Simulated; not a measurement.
# Cd2S2O6, PBE: a self-consistent calculation at fixed positions

Program: an electronic-structure code (development build), plane waves with its own PAW datasets. The cell is a known structure type with other elements put in, at an estimated volume. It was generated, and needn't be a real material.

## Input

Lengths are in Å, energies in eV and positions fractional. Keys for the starting density, mixing and convergence are left out.

```yaml
crystal:
  lattice:
    - [5.610676, 0.0, 0.0]
    - [-2.805338, 4.858988, 0.0]
    - [-2.805338, 1.619663, 6.132422]
  atoms:
    - { symbol: Cd, position: [0.0, 0.0, 0.0] }
    - { symbol: Cd, position: [0.5, 0.5, 0.5] }
    - { symbol: S, position: [0.25, 0.75, 0.75] }
    - { symbol: S, position: [0.75, 0.25, 0.25] }
    - { symbol: O, position: [0.5192, 0.75, 0.75] }
    - { symbol: O, position: [0.25, 0.0192, 0.75] }
    - { symbol: O, position: [0.9808, 0.4808, 0.75] }
    - { symbol: O, position: [0.4808, 0.25, 0.25] }
    - { symbol: O, position: [0.75, 0.9808, 0.25] }
    - { symbol: O, position: [0.0192, 0.5192, 0.25] }
kpoints:
  mp_grid: { grid: [4, 4, 3], shift: [0.0, 0.0, 0.0] }
magnetization:
  spin_polarized: false
scf:
  occupations: { method: gaussian, width: 0.1057 }
  lower_state_search: "off"
hamiltonian:
  pseudopotentials: { kind: paw }
  xc: pbe
basis:
  ecutwfc: 420
```

## Result

- Free energy: -21708.2015 eV per cell, -2170.8202 eV per atom (its zero depends on the PAW datasets)
- Energy extrapolated to zero smearing: -21708.1826 eV per cell
- Valence electrons: 88
- k-points at the start of the run: 17
- Spin: not polarised

Electrons near each atom are the smooth valence density's integral over a sphere (radii in Å: Cd 1.40, S 1.32, O 0.95). The spheres may overlap, only waves up to 11 Å⁻¹ are summed, and the values aren't ionic charges.

| Atom | Electrons |
|---|---|
| Cd 1 | 18.49 |
| Cd 2 | 18.49 |
| S 3 | 8.36 |
| S 4 | 8.36 |
| O 5 | 5.79 |
| O 6 | 5.79 |
| O 7 | 5.79 |
| O 8 | 5.79 |
| O 9 | 5.79 |
| O 10 | 5.79 |

Long-wave Fourier components of the smooth valence density, as its integral over the cell times exp(-iG·r), in electrons:

| h k l | d, Å | Re | Im |
|---|---|---|---|
| 0 1 1 | 4.296 | 17.0 | 0.00 |
| 1 0 -1 | 4.296 | 17.0 | 0.00 |
| 1 -1 0 | 4.296 | 17.0 | 0.00 |
| 1 0 1 | 3.340 | 41.3 | 0.00 |
| 1 -1 -2 | 3.340 | 41.3 | 0.00 |
| 0 1 -1 | 3.340 | 41.3 | 0.00 |
| 0 0 2 | 3.066 | -4.22 | 0.00 |
| 1 1 0 | 2.805 | 19.7 | 0.00 |
| 1 -2 -1 | 2.805 | 19.7 | 0.00 |
| 2 -1 -1 | 2.805 | 19.7 | 0.00 |
| 1 1 1 | 2.551 | 17.4 | 0.00 |
| 1 1 -1 | 2.551 | -17.4 | 0.00 |
| 1 -2 0 | 2.551 | 17.4 | 0.00 |
| 1 -2 -2 | 2.551 | -17.4 | 0.00 |

This state isn't known to be the ground state.
